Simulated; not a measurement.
# Cd3Y, a composed functional: a self-consistent calculation at fixed positions

Program: an electronic-structure code (development build), plane waves with its own PAW datasets. The cell is strained, with displaced atoms. It was generated, and needn't be a real material.

## Input

Lengths are in Å, energies in eV and positions fractional. Keys for the starting density, mixing and convergence are left out.

```yaml
crystal:
  lattice:
    - [-0.068311, 3.904351, 3.734323]
    - [3.738045, 0.011631, 3.654381]
    - [3.777451, 3.863815, -0.027774]
  atoms:
    - { symbol: Cd, position: [0.208134, 0.307753, 0.291645] }
    - { symbol: Cd, position: [0.773397, 0.689288, 0.742346] }
    - { symbol: "Y", position: [0.074596, 0.026768, 0.963682] }
    - { symbol: Cd, position: [0.410893, 0.586893, 0.55427] }
kpoints:
  mp_grid: { grid: [4, 4, 4], shift: [0.0, 0.5, 0.5] }
magnetization:
  spin_polarized: false
scf:
  occupations: { method: fermi_dirac, width: 0.0351 }
  lower_state_search: "off"
hamiltonian:
  pseudopotentials: { kind: paw }
  xc: { exchange: { slater: 0.38, b88: 0.62 }, correlation: pbe }
basis:
  ecutwfc: 420
```

## Result

- Free energy: -28381.9908 eV per cell, -7095.4977 eV per atom (its zero depends on the PAW datasets)
- Energy extrapolated to zero smearing: -28381.9859 eV per cell
- Valence electrons: 71
- k-points at the start of the run: 32
- Spin: not polarised

Electrons near each atom are the smooth valence density's integral over a sphere (radii in Å: Cd 1.40, Y 1.40). The spheres may overlap, only waves up to 11 Å⁻¹ are summed, and the values aren't ionic charges.

| Atom | Electrons |
|---|---|
| Cd 1 | 18.73 |
| Cd 2 | 18.76 |
| Y 3 | 8.80 |
| Cd 4 | 18.67 |

Long-wave Fourier components of the smooth valence density, as the integral over the cell of the density times exp(-iG·r), in electrons:

| h k l | d, Å | Re | Im |
|---|---|---|---|
| 1 0 0 | 4.451 | -0.67 | -11.7 |
| 0 0 1 | 4.389 | -13.3 | 7.71 |
| 1 1 1 | 4.343 | 1.52 | 1.93 |
| 0 1 0 | 4.325 | -18.6 | 7.10 |
| 1 0 1 | 3.878 | -9.38 | 3.30 |
| 0 1 1 | 3.791 | -10.3 | -8.87 |
| 1 1 0 | 3.707 | -9.63 | -5.67 |
| 1 -1 0 | 2.721 | 30.8 | 10.8 |
| 1 1 2 | 2.701 | 36.1 | -11.7 |
| 2 1 1 | 2.698 | 39.7 | -0.23 |
| 1 0 -1 | 2.689 | 34.0 | 10.6 |
| 0 1 -1 | 2.662 | 39.8 | -1.39 |
| 1 2 1 | 2.613 | 29.9 | -12.2 |
| 2 0 1 | 2.344 | -10.4 | -10.2 |

This state isn't known to be the ground state.
